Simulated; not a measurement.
# Al4As3, r2SCAN: a self-consistent calculation at fixed positions

Program: an electronic-structure code (development build), plane waves with its own PAW datasets. The cell is a crystal's, with a point defect. It was generated, and needn't be a real material.

## Input

Lengths are in Å, energies in eV and positions fractional. Keys for the starting density, mixing and convergence are left out.

```yaml
crystal:
  lattice:
    - [-2.785025, 2.635767, 5.463901]
    - [2.790109, -2.822637, 5.559879]
    - [2.880014, 2.821649, -0.045446]
  atoms:
    - { symbol: Al, position: [0.993219, 0.007135, 0.011601] }
    - { symbol: Al, position: [0.005826, 0.492612, 0.503548] }
    - { symbol: Al, position: [0.508743, 0.999988, 0.499959] }
    - { symbol: Al, position: [0.510529, 0.501321, 0.004106] }
    - { symbol: As, position: [0.118051, 0.632605, 0.99456] }
    - { symbol: As, position: [0.631418, 0.111136, 0.989087] }
    - { symbol: As, position: [0.618894, 0.627429, 0.504931] }
kpoints:
  mp_grid: { grid: [3, 3, 5], shift: [0.5, 0.5, 0.0] }
magnetization:
  spin_polarized: false
scf:
  occupations: { method: fermi_dirac }
  lower_state_search: "off"
hamiltonian:
  pseudopotentials: { kind: paw }
  xc: r2scan
basis:
  ecutwfc: 500
```

## Result

- Free energy: -16755.9711 eV per cell, -2393.7102 eV per atom (its zero depends on the PAW datasets)
- Energy extrapolated to zero smearing: -16755.9343 eV per cell
- Valence electrons: 57
- k-points at the start of the run: 23
- Spin: not polarised

Electrons near each atom are the smooth valence density's integral over a sphere (radii in Å: Al 1.40, As 1.40). The spheres may overlap, only waves up to 11 Å⁻¹ are summed, and the values aren't ionic charges.

| Atom | Electrons |
|---|---|
| Al 1 | 1.99 |
| Al 2 | 2.01 |
| Al 3 | 2.09 |
| Al 4 | 2.21 |
| As 5 | 14.35 |
| As 6 | 14.45 |
| As 7 | 14.43 |

Long-wave Fourier components of the smooth valence density, as its integral over the cell times exp(-iG·r), in electrons:

| h k l | d, Å | Re | Im |
|---|---|---|---|
| 0 1 0 | 6.442 | -8.19 | 10.9 |
| 1 0 0 | 6.292 | -9.06 | 10.2 |
| 1 1 0 | 5.510 | -0.26 | 13.0 |
| 0 0 1 | 4.030 | 11.9 | 1.50 |
| 1 -1 0 | 3.899 | -11.5 | 1.24 |
| 1 0 -1 | 3.442 | 9.27 | -6.33 |
| 0 1 1 | 3.423 | 8.62 | -6.81 |
| 0 1 -1 | 3.411 | 8.68 | -6.86 |
| 1 2 0 | 3.355 | 6.04 | 9.17 |
| 1 0 1 | 3.348 | 8.05 | -7.20 |
| 2 1 0 | 3.291 | 6.73 | 8.29 |
| 1 1 -1 | 3.290 | 2.65 | 32.3 |
| 0 2 0 | 3.221 | 2.86 | -31.7 |
| 1 1 1 | 3.217 | 0.89 | 31.7 |

This state isn't known to be the ground state.
